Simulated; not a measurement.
# Ir2Ge2Nd, r2SCAN: a self-consistent calculation at fixed positions

Program: an electronic-structure code (development build), plane waves with its own PAW datasets. The cell is a known structure type with other elements put in, at an estimated volume. It was generated, and needn't be a real material.

## Input

Lengths are in Å, energies in eV and positions fractional. Keys for the starting density, mixing and convergence are left out.

```yaml
crystal:
  lattice:
    - [0.0, 4.309214, 0.0]
    - [4.309214, 0.0, 0.0]
    - [2.154607, 2.154607, -5.010573]
  atoms:
    - { symbol: Ir, position: [0.75, 0.25, 0.5] }
    - { symbol: Ir, position: [0.25, 0.75, 0.5] }
    - { symbol: Ge, position: [0.38, 0.38, 0.24] }
    - { symbol: Ge, position: [0.62, 0.62, 0.76] }
    - { symbol: Nd, position: [0.0, 0.0, 0.0] }
kpoints:
  mp_grid: { grid: [5, 5, 4], shift: [0.5, 0.5, 0.5] }
magnetization:
  spin_polarized: false
scf:
  occupations: { method: cold, width: 0.0103 }
  lower_state_search: standard
hamiltonian:
  pseudopotentials: { kind: paw }
  xc: r2scan
basis:
  ecutwfc: 500
```

## Result

- Free energy: -39849.5222 eV per cell, -7969.9044 eV per atom (its zero depends on the PAW datasets)
- Energy extrapolated to zero smearing: -39849.5222 eV per cell
- Valence electrons: 76
- k-points at the start of the run: 30
- Spin: not polarised

Electrons near each atom are the smooth valence density's integral over a sphere (radii in Å: Ir 1.40, Ge 1.40, Nd 1.40). The spheres may overlap, only waves up to 11 Å⁻¹ are summed, and the values aren't ionic charges.

| Atom | Electrons |
|---|---|
| Ir 1 | 16.08 |
| Ir 2 | 16.08 |
| Ge 3 | 13.41 |
| Ge 4 | 13.41 |
| Nd 5 | 11.46 |

Long-wave Fourier components of the smooth valence density, as the integral over the cell of the density times exp(-iG·r), in electrons:

| h k l | d, Å | Re | Im |
|---|---|---|---|
| 0 0 1 | 5.011 | -16.0 | 0.00 |
| 0 1 0 | 3.959 | -7.43 | 0.00 |
| 0 1 1 | 3.959 | -7.43 | 0.00 |
| 1 0 0 | 3.959 | -7.43 | 0.00 |
| 1 0 1 | 3.959 | -7.43 | 0.00 |
| 1 1 1 | 3.047 | 5.81 | 0.00 |
| 1 -1 0 | 3.047 | 5.81 | 0.00 |
| 0 1 2 | 2.640 | 16.8 | 0.00 |
| 0 1 -1 | 2.640 | 16.8 | 0.00 |
| 1 0 2 | 2.640 | 16.8 | 0.00 |
| 1 0 -1 | 2.640 | 16.8 | 0.00 |
| 1 1 0 | 2.603 | 23.4 | 0.00 |
| 1 1 2 | 2.603 | 23.4 | 0.00 |
| 1 -1 1 | 2.603 | 23.4 | 0.00 |

This state isn't known to be the ground state. Spin polarisation was switched off, and a magnetic state may lie much lower.
